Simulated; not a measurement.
# Bi2Fe2O6, a composed functional: a self-consistent calculation at fixed positions

Program: an electronic-structure code (development build), plane waves with its own PAW datasets. The cell is a slab in vacuum. It was generated, and needn't be a real material.

## Input

Lengths are in Å, energies in eV and positions fractional. Keys for the starting density, mixing and convergence are left out.

```yaml
crystal:
  lattice:
    - [5.610112, 0.0, 0.0]
    - [2.828747, 4.756529, 0.0]
    - [0.0, 0.0, 12.849468]
  atoms:
    - { symbol: Bi, position: [0.732035, 0.75603, 0.267348] }
    - { symbol: Bi, position: [0.413371, 0.432604, 0.083934] }
    - { symbol: Fe, position: [0.079265, 0.08364, 0.140234] }
    - { symbol: Fe, position: [0.404178, 0.422142, 0.320407] }
    - { symbol: O, position: [0.196765, 0.324057, 0.214784] }
    - { symbol: O, position: [0.717492, 0.221852, 0.210001] }
    - { symbol: O, position: [0.31458, 0.734414, 0.210952] }
    - { symbol: O, position: [0.389936, 0.996103, 0.033001] }
    - { symbol: O, position: [0.984924, 0.872124, 0.039719] }
    - { symbol: O, position: [0.874028, 0.404053, 0.033235] }
kpoints:
  mp_grid: { grid: [4, 4, 1], shift: [0.5, 0.5, 0.0] }
magnetization:
  spin_polarized: false
scf:
  occupations: { method: fermi_dirac }
  lower_state_search: "off"
hamiltonian:
  pseudopotentials: { kind: paw }
  xc: { exchange: { rpw86: 0.53, b88: 0.47 }, correlation: pbe }
basis:
  ecutwfc: 420
```

## Result

- Free energy: -37332.4039 eV per cell, -3733.2404 eV per atom (its zero depends on the PAW datasets)
- Energy extrapolated to zero smearing: -37332.0800 eV per cell
- Valence electrons: 98
- k-points at the start of the run: 8
- Spin: not polarised

Electrons near each atom are the smooth valence density's integral over a sphere (radii in Å: Bi 1.40, Fe 1.40, O 0.95). The spheres may overlap, only waves up to 11 Å⁻¹ are summed, and the values aren't ionic charges.

| Atom | Electrons |
|---|---|
| Bi 1 | 12.49 |
| Bi 2 | 12.62 |
| Fe 3 | 16.14 |
| Fe 4 | 15.38 |
| O 5 | 5.58 |
| O 6 | 5.61 |
| O 7 | 5.64 |
| O 8 | 5.34 |
| O 9 | 5.38 |
| O 10 | 5.33 |

Long-wave Fourier components of the smooth valence density, as its integral over the cell times exp(-iG·r), in electrons:

| h k l | d, Å | Re | Im |
|---|---|---|---|
| 0 0 1 | 12.850 | 35.8 | -68.6 |
| 0 0 2 | 6.425 | -17.9 | -26.2 |
| 1 1 0 | 4.843 | 11.6 | 5.17 |
| 1 0 0 | 4.822 | -6.40 | -12.7 |
| 0 1 0 | 4.756 | -7.10 | -10.4 |
| 1 1 1 | 4.532 | 13.7 | -16.6 |
| 1 1 -1 | 4.532 | 1.90 | -1.20 |
| 1 0 1 | 4.514 | 0.48 | 0.11 |
| 1 0 -1 | 4.514 | 17.2 | -13.8 |
| 0 1 1 | 4.461 | 1.38 | 0.50 |
| 0 1 -1 | 4.461 | 14.7 | -13.7 |
| 0 0 3 | 4.283 | 6.60 | -1.25 |
| 1 1 2 | 3.867 | -11.4 | -16.4 |
| 1 1 -2 | 3.867 | 14.9 | 5.27 |

This state isn't known to be the ground state.
